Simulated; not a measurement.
# VAl11N12, r2SCAN +U: a self-consistent calculation at fixed positions

Program: an electronic-structure code (development build), plane waves with its own PAW datasets. The cell is a crystal's, with a point defect. It was generated, and needn't be a real material.

## Input

Lengths are in Å, energies in eV and positions fractional. Keys for the starting density, mixing and convergence are left out.

```yaml
crystal:
  lattice:
    - [0.0, 4.42857233, 4.42857233]
    - [4.42857233, 0.0, 4.42857233]
    - [6.64285849, 6.64285849, 0.0]
  atoms:
    - { symbol: V, position: [0.0, 0.0, 0.0] }
    - { symbol: Al, position: [0.0, 0.0, 0.333333333] }
    - { symbol: Al, position: [0.0, 0.0, 0.666666667] }
    - { symbol: Al, position: [0.0, 0.5, 0.0] }
    - { symbol: Al, position: [0.0, 0.5, 0.333333333] }
    - { symbol: Al, position: [0.0, 0.5, 0.666666667] }
    - { symbol: Al, position: [0.5, 0.0, 0.0] }
    - { symbol: Al, position: [0.5, 0.0, 0.333333333] }
    - { symbol: Al, position: [0.5, 0.0, 0.666666667] }
    - { symbol: Al, position: [0.5, 0.5, 0.0] }
    - { symbol: Al, position: [0.5, 0.5, 0.333333333] }
    - { symbol: Al, position: [0.5, 0.5, 0.666666667] }
    - { symbol: "N", position: [0.125, 0.125, 0.083333333] }
    - { symbol: "N", position: [0.125, 0.125, 0.416666667] }
    - { symbol: "N", position: [0.125, 0.125, 0.75] }
    - { symbol: "N", position: [0.125, 0.625, 0.083333333] }
    - { symbol: "N", position: [0.125, 0.625, 0.416666667] }
    - { symbol: "N", position: [0.125, 0.625, 0.75] }
    - { symbol: "N", position: [0.625, 0.125, 0.083333333] }
    - { symbol: "N", position: [0.625, 0.125, 0.416666667] }
    - { symbol: "N", position: [0.625, 0.125, 0.75] }
    - { symbol: "N", position: [0.625, 0.625, 0.083333333] }
    - { symbol: "N", position: [0.625, 0.625, 0.416666667] }
    - { symbol: "N", position: [0.625, 0.625, 0.75] }
kpoints:
  mp_grid: { grid: [4, 4, 3], shift: [0.5, 0.5, 0.5] }
magnetization:
  spin_polarized: true
  initial_magnetization: 3.0
scf:
  occupations: { method: fermi_dirac, width: 0.0944 }
hamiltonian:
  pseudopotentials: { kind: paw }
  xc: r2scan
  hubbard:
    projectors: all-electron-ortho-atomic
    sites: [{ species: V, l: d, u_eff: 7.0 }]
basis:
  ecutwfc: 500
total_charge: -1
```

## Result

- Free energy: -13500.6335 eV per cell, -562.5264 eV per atom (its zero depends on the PAW datasets)
- Energy extrapolated to zero smearing: -13500.6296 eV per cell
- Valence electrons: 107
- k-points at the start of the run: 16
- Spin: collinear
- Total spin moment of the cell: about 3.0 μB

Electrons near each atom are the smooth valence density's integral over a sphere (radii in Å: V 1.40, Al 1.40, N 1.02). The spheres may overlap, only waves up to 11 Å⁻¹ are summed, and the values aren't ionic charges. The spin moments are the program's own, from other spheres that don't overlap.

| Atom | Electrons | Spin moment, μB |
|---|---|---|
| V 1 | 13.27 | 1.93 |
| Al 2 | 3.28 | 0.00 |
| Al 3 | 3.29 | 0.01 |
| Al 4 | 3.29 | 0.01 |
| Al 5 | 3.28 | 0.00 |
| Al 6 | 3.29 | 0.00 |
| Al 7 | 3.29 | 0.01 |
| Al 8 | 3.28 | 0.00 |
| Al 9 | 3.29 | 0.00 |
| Al 10 | 3.29 | 0.01 |
| Al 11 | 3.27 | 0.00 |
| Al 12 | 3.27 | 0.00 |
| N 13 | 5.20 | -0.03 |
| N 14 | 5.18 | 0.01 |
| N 15 | 5.20 | 0.00 |
| N 16 | 5.21 | 0.00 |
| N 17 | 5.18 | 0.00 |
| N 18 | 5.18 | 0.00 |
| N 19 | 5.21 | 0.00 |
| N 20 | 5.18 | 0.00 |
| N 21 | 5.18 | 0.00 |
| N 22 | 5.18 | 0.01 |
| N 23 | 5.18 | 0.00 |
| N 24 | 5.18 | 0.01 |

Eigenvalues of the Hubbard occupation matrices (spin up; spin down):

- V 1 3d: 0.14 0.14 0.84 0.98 0.98; 0.04 0.04 0.11 0.12 0.12

Long-wave Fourier components of the smooth valence density, as its integral over the cell times exp(-iG·r), in electrons:

| h k l | d, Å | Re | Im |
|---|---|---|---|
| 0 0 1 | 7.670 | 9.80 | -0.02 |
| 1 1 1 | 5.424 | 9.37 | 0.14 |
| 0 1 0 | 5.114 | 9.33 | -0.10 |
| 1 0 0 | 5.114 | 9.33 | -0.10 |
| 0 1 1 | 5.114 | 9.26 | 0.05 |
| 1 0 1 | 5.114 | 9.26 | 0.05 |
| 1 1 0 | 4.429 | 8.95 | 0.07 |
| 1 1 2 | 4.429 | 9.01 | 0.18 |
| 0 0 2 | 3.835 | 8.74 | -0.20 |
| 0 1 -1 | 3.721 | 8.64 | -0.04 |
| 1 0 -1 | 3.721 | 8.64 | -0.04 |
| 0 1 2 | 3.721 | 8.51 | 0.08 |
| 1 0 2 | 3.721 | 8.51 | 0.08 |
| 1 -1 0 | 3.131 | 8.16 | 0.00 |

This state isn't known to be the ground state.
